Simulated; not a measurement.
# Ca2Cu2O4, PBE +U: a self-consistent calculation at fixed positions

Program: an electronic-structure code (development build), plane waves with its own PAW datasets. The cell matches entry 1525980 of the Crystallography Open Database, at 1.034 times its volume per atom.

## Input

Lengths are in Å, energies in eV and positions fractional. Keys for the starting density, mixing and convergence are left out.

```yaml
crystal:
  lattice:
    - [3.94041203, 3.94041203, 0.0]
    - [0.0, 3.94041203, 3.24677009]
    - [3.94041203, 0.0, 3.24677009]
  atoms:
    - { symbol: Ca, position: [0.25, 0.25, 0.25], spin: 0.6 }
    - { symbol: Ca, position: [0.75, 0.75, 0.75], spin: 0.6 }
    - { symbol: Cu, position: [0.0, 0.0, 0.0], spin: 1.35 }
    - { symbol: Cu, position: [0.5, 0.5, 0.5], spin: 1.35 }
    - { symbol: O, position: [0.25, 0.25, 0.75], spin: 0.6 }
    - { symbol: O, position: [0.75, 0.75, 0.25], spin: 0.6 }
    - { symbol: O, position: [0.25, 0.75, 0.25], spin: 0.6 }
    - { symbol: O, position: [0.75, 0.25, 0.75], spin: 0.6 }
kpoints:
  mp_grid: { grid: [4, 4, 4], shift: [0.0, 0.0, 0.0] }
magnetization:
  spin_polarized: true
scf:
  occupations: { method: fermi_dirac }
hamiltonian:
  pseudopotentials: { kind: paw }
  xc: pbe
  hubbard:
    projectors: all-electron-ortho-atomic
    sites:
      - { species: Cu, l: d, u_eff: 3.87 }
      - { species: O, l: p, u_eff: 3.46 }
basis:
  ecutwfc: 420
```

## Result

- Free energy: -19152.2637 eV per cell, -2394.0330 eV per atom (its zero depends on the PAW datasets)
- Energy extrapolated to zero smearing: -19152.2607 eV per cell
- Valence electrons: 82
- k-points at the start of the run: 36 (the crystal's symmetry wasn't imposed)
- Spin: collinear
- Total spin moment of the cell: about 0.0 μB

Electrons near each atom are the smooth valence density's integral over a sphere (radii in Å: Ca 1.40, Cu 1.40, O 0.95). The spheres may overlap, only waves up to 11 Å⁻¹ are summed, and the values aren't ionic charges. The spin moments are the program's own, from other spheres that don't overlap.

| Atom | Electrons | Spin moment, μB |
|---|---|---|
| Ca 1 | 8.45 | 0.00 |
| Ca 2 | 8.45 | 0.00 |
| Cu 3 | 18.94 | -0.52 |
| Cu 4 | 18.94 | 0.52 |
| O 5 | 5.69 | 0.00 |
| O 6 | 5.69 | 0.00 |
| O 7 | 5.69 | 0.00 |
| O 8 | 5.69 | 0.00 |

Long-wave Fourier components of the smooth valence density, as its integral over the cell times exp(-iG·r), in electrons:

| h k l | d, Å | Re | Im |
|---|---|---|---|
| 1 0 1 | 3.940 | 18.1 | 0.00 |
| 1 1 0 | 3.940 | 18.1 | 0.00 |
| 0 1 1 | 3.247 | 37.0 | 0.00 |
| 0 1 -1 | 2.786 | 21.1 | 0.00 |
| 2 1 1 | 2.786 | 21.1 | 0.00 |
| 1 0 -1 | 2.506 | 35.9 | 0.00 |
| 1 1 2 | 2.506 | 35.9 | 0.00 |
| 1 2 1 | 2.506 | 35.9 | 0.00 |
| 1 -1 0 | 2.506 | 35.9 | 0.00 |
| 0 0 2 | 2.114 | 2.94 | 0.00 |
| 0 2 0 | 2.114 | 2.94 | 0.00 |
| 2 0 0 | 2.114 | 2.94 | 0.00 |
| 2 2 2 | 2.114 | 2.94 | 0.00 |
| 2 0 2 | 1.970 | 41.5 | 0.00 |

This state isn't known to be the ground state.
